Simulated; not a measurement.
# Ba2BiSbO6, PBE: a self-consistent calculation at fixed positions

Program: an electronic-structure code (development build), plane waves with its own PAW datasets. The cell is a slab in vacuum. It was generated, and needn't be a real material.

## Input

Lengths are in Å, energies in eV and positions fractional. Keys for the starting density, mixing and convergence are left out.

```yaml
crystal:
  lattice:
    - [5.98555, 0.0, 0.0]
    - [-2.990191, -5.180861, 0.0]
    - [0.0, 0.0, 21.93148586]
  atoms:
    - { symbol: Ba, position: [0.703058, 0.292876, 0.41982959] }
    - { symbol: Ba, position: [0.063299, 0.984682, 0.52907558] }
    - { symbol: Bi, position: [0.697752, 0.296286, 0.59026622] }
    - { symbol: Sb, position: [0.351309, 0.625263, 0.47813363] }
    - { symbol: O, position: [0.085959, 0.508, 0.54431181] }
    - { symbol: O, position: [0.642695, 0.749654, 0.40973379] }
    - { symbol: O, position: [0.157133, 0.297346, 0.43083543] }
    - { symbol: O, position: [0.580201, 0.521489, 0.52944384] }
    - { symbol: O, position: [0.56739, 0.951922, 0.51981821] }
    - { symbol: O, position: [0.175237, 0.758707, 0.42639754] }
kpoints:
  mp_grid: { grid: [4, 4, 1], shift: [0.0, 0.0, 0.0] }
magnetization:
  spin_polarized: false
scf:
  occupations: { method: fermi_dirac }
hamiltonian:
  pseudopotentials: { kind: paw }
  xc: pbe
basis:
  ecutwfc: 420
efield:
  axis: 3
  dipole_correction: true
```

## Result

- Free energy: -34184.4901 eV per cell, -3418.4490 eV per atom (its zero depends on the PAW datasets)
- Energy extrapolated to zero smearing: -34184.3923 eV per cell
- Valence electrons: 86
- k-points at the start of the run: 10
- Spin: not polarised

Electrons near each atom are the smooth valence density's integral over a sphere (radii in Å: Ba 1.40, Bi 1.40, Sb 1.40, O 0.95). The spheres may overlap, only waves up to 11 Å⁻¹ are summed, and the values aren't ionic charges.

| Atom | Electrons |
|---|---|
| Ba 1 | 7.32 |
| Ba 2 | 7.36 |
| Bi 3 | 12.69 |
| Sb 4 | 13.81 |
| O 5 | 5.64 |
| O 6 | 5.45 |
| O 7 | 5.59 |
| O 8 | 5.61 |
| O 9 | 5.66 |
| O 10 | 5.59 |

Long-wave Fourier components of the smooth valence density, as its integral over the cell times exp(-iG·r), in electrons:

| h k l | d, Å | Re | Im |
|---|---|---|---|
| 0 0 1 | 21.931 | -78.6 | -2.08 |
| 0 0 2 | 10.966 | 59.1 | 3.60 |
| 0 0 3 | 7.311 | -33.9 | -3.98 |
| 0 0 4 | 5.483 | 10.3 | 2.78 |
| 1 0 0 | 5.184 | -9.62 | 1.73 |
| 1 -1 0 | 5.182 | -11.7 | 7.86 |
| 0 1 0 | 5.181 | -14.0 | 0.36 |
| 1 0 1 | 5.045 | 3.27 | 0.43 |
| 1 0 -1 | 5.045 | 14.5 | 0.18 |
| 1 -1 1 | 5.043 | 15.6 | -12.3 |
| 1 -1 -1 | 5.043 | 4.19 | -4.66 |
| 0 1 1 | 5.042 | 19.7 | -1.83 |
| 0 1 -1 | 5.042 | 6.03 | -1.75 |
| 1 0 2 | 4.687 | 2.83 | -5.69 |

This state isn't known to be the ground state.
